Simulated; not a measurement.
# Sr2MnO4, r2SCAN +U: a self-consistent calculation at fixed positions

Program: an electronic-structure code (development build), plane waves with its own PAW datasets. The cell matches entry 1008125 of the Crystallography Open Database, at 1.032 times its volume per atom.

## Input

Lengths are in Å, energies in eV and positions fractional. Keys for the starting density, mixing and convergence are left out.

```yaml
crystal:
  lattice:
    - [-1.91344435, 1.91344435, 6.31381056]
    - [1.91344435, -1.91344435, 6.31381056]
    - [1.91344435, 1.91344435, -6.31381056]
  atoms:
    - { symbol: Sr, position: [0.356, 0.356, 0.0] }
    - { symbol: Sr, position: [0.644, 0.644, 0.0] }
    - { symbol: Mn, position: [0.0, 0.0, 0.0] }
    - { symbol: O, position: [0.5, 0.0, 0.5] }
    - { symbol: O, position: [0.0, 0.5, 0.5] }
    - { symbol: O, position: [0.157, 0.157, 0.0] }
    - { symbol: O, position: [0.843, 0.843, 0.0] }
kpoints:
  mp_grid: { grid: [5, 5, 7], shift: [0.0, 0.0, 0.0] }
magnetization:
  spin_polarized: true
scf:
  occupations: { method: fermi_dirac, width: 0.056 }
hamiltonian:
  pseudopotentials: { kind: paw }
  xc: r2scan
  hubbard:
    projectors: all-electron-ortho-atomic
    sites: [{ species: Mn, l: d, u: 6.84, j: 0.98 }]
basis:
  ecutwfc: 500
```

## Result

- Free energy: -13294.0066 eV per cell, -1899.1438 eV per atom (its zero depends on the PAW datasets)
- Energy extrapolated to zero smearing: -13294.0025 eV per cell
- Valence electrons: 59
- k-points at the start of the run: 54
- Spin: collinear
- Total spin moment of the cell: about 3.0 μB

Electrons near each atom are the smooth valence density's integral over a sphere (radii in Å: Sr 1.40, Mn 1.40, O 0.95). The spheres may overlap, only waves up to 11 Å⁻¹ are summed, and the values aren't ionic charges. The spin moments are the program's own, from other spheres that don't overlap.

| Atom | Electrons | Spin moment, μB |
|---|---|---|
| Sr 1 | 8.10 | 0.00 |
| Sr 2 | 8.10 | 0.00 |
| Mn 3 | 15.40 | 2.98 |
| O 4 | 5.79 | -0.09 |
| O 5 | 5.79 | -0.09 |
| O 6 | 5.66 | -0.11 |
| O 7 | 5.66 | -0.11 |

Eigenvalues of the Hubbard occupation matrices (spin up; spin down):

- Mn 3 3d: 0.55 0.60 1.00 1.00 1.00; 0.08 0.08 0.09 0.25 0.27

Long-wave Fourier components of the smooth valence density, as its integral over the cell times exp(-iG·r), in electrons:

| h k l | d, Å | Re | Im |
|---|---|---|---|
| 1 1 -1 | 6.314 | 16.5 | 0.00 |
| 0 1 -1 | 3.662 | 9.70 | 0.00 |
| 0 1 0 | 3.662 | 9.70 | 0.00 |
| 1 0 0 | 3.662 | 9.70 | 0.00 |
| 1 0 -1 | 3.662 | 9.70 | 0.00 |
| 2 2 -2 | 3.157 | 4.33 | 0.00 |
| 1 2 -2 | 2.832 | 8.97 | 0.00 |
| 1 2 -1 | 2.832 | 8.97 | 0.00 |
| 2 1 -1 | 2.832 | 8.97 | 0.00 |
| 2 1 -2 | 2.832 | 8.97 | 0.00 |
| 0 0 1 | 2.706 | 17.7 | 0.00 |
| 1 -1 0 | 2.706 | 17.7 | 0.00 |
| 0 2 -1 | 2.487 | -3.77 | 0.00 |
| 1 1 0 | 2.487 | -3.77 | 0.00 |

This state isn't known to be the ground state.
